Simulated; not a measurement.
# Pt4H4, r2SCAN: a self-consistent calculation at fixed positions

Program: an electronic-structure code (development build), plane waves with its own PAW datasets. The cell is a known structure type with other elements put in, at an estimated volume. It was generated, and needn't be a real material.

## Input

Lengths are in Å, energies in eV and positions fractional. Keys for the starting density, mixing and convergence are left out.

```yaml
crystal:
  lattice:
    - [4.459711, 0.0, 0.0]
    - [0.0, 4.459711, 0.0]
    - [0.0, 0.0, 4.811743]
  atoms:
    - { symbol: Pt, position: [0.25, 0.25, 0.25] }
    - { symbol: Pt, position: [0.25, 0.75, 0.75] }
    - { symbol: Pt, position: [0.75, 0.75, 0.25] }
    - { symbol: Pt, position: [0.75, 0.25, 0.75] }
    - { symbol: H, position: [0.0, 0.0, 0.0] }
    - { symbol: H, position: [0.5, 0.5, 0.5] }
    - { symbol: H, position: [0.0, 0.0, 0.5] }
    - { symbol: H, position: [0.5, 0.5, 0.0] }
kpoints:
  mp_grid: { grid: [4, 4, 4], shift: [0.0, 0.0, 0.5] }
magnetization:
  spin_polarized: false
scf:
  occupations: { method: fermi_dirac }
  lower_state_search: "off"
hamiltonian:
  pseudopotentials: { kind: paw }
  xc: r2scan
basis:
  ecutwfc: 500
```

## Result

- Free energy: -50207.9649 eV per cell, -6275.9956 eV per atom (its zero depends on the PAW datasets)
- Energy extrapolated to zero smearing: -50207.9270 eV per cell
- Valence electrons: 76
- k-points at the start of the run: 12
- Spin: not polarised

Electrons near each atom are the smooth valence density's integral over a sphere (radii in Å: Pt 1.40, H 0.66). The spheres may overlap, only waves up to 11 Å⁻¹ are summed, and the values aren't ionic charges.

| Atom | Electrons |
|---|---|
| Pt 1 | 16.74 |
| Pt 2 | 16.74 |
| Pt 3 | 16.74 |
| Pt 4 | 16.74 |
| H 5 | 0.63 |
| H 6 | 0.63 |
| H 7 | 0.63 |
| H 8 | 0.63 |

Long-wave Fourier components of the smooth valence density, as its integral over the cell times exp(-iG·r), in electrons:

| h k l | d, Å | Re | Im |
|---|---|---|---|
| 1 1 0 | 3.154 | 2.39 | 0.00 |
| 1 -1 0 | 3.154 | 2.39 | 0.00 |
| 1 1 1 | 2.638 | 0.00 | 38.0 |
| 1 1 -1 | 2.638 | 0.00 | -38.0 |
| 1 -1 1 | 2.638 | 0.00 | -38.0 |
| 1 -1 -1 | 2.638 | 0.00 | 38.0 |
| 0 0 2 | 2.406 | -32.1 | 0.00 |
| 0 2 0 | 2.230 | -28.9 | 0.00 |
| 2 0 0 | 2.230 | -28.9 | 0.00 |
| 1 1 2 | 1.913 | 1.45 | 0.00 |
| 1 1 -2 | 1.913 | 1.45 | 0.00 |
| 1 -1 2 | 1.913 | 1.45 | 0.00 |
| 1 -1 -2 | 1.913 | 1.45 | 0.00 |
| 0 2 2 | 1.635 | 18.0 | 0.00 |

This state isn't known to be the ground state.
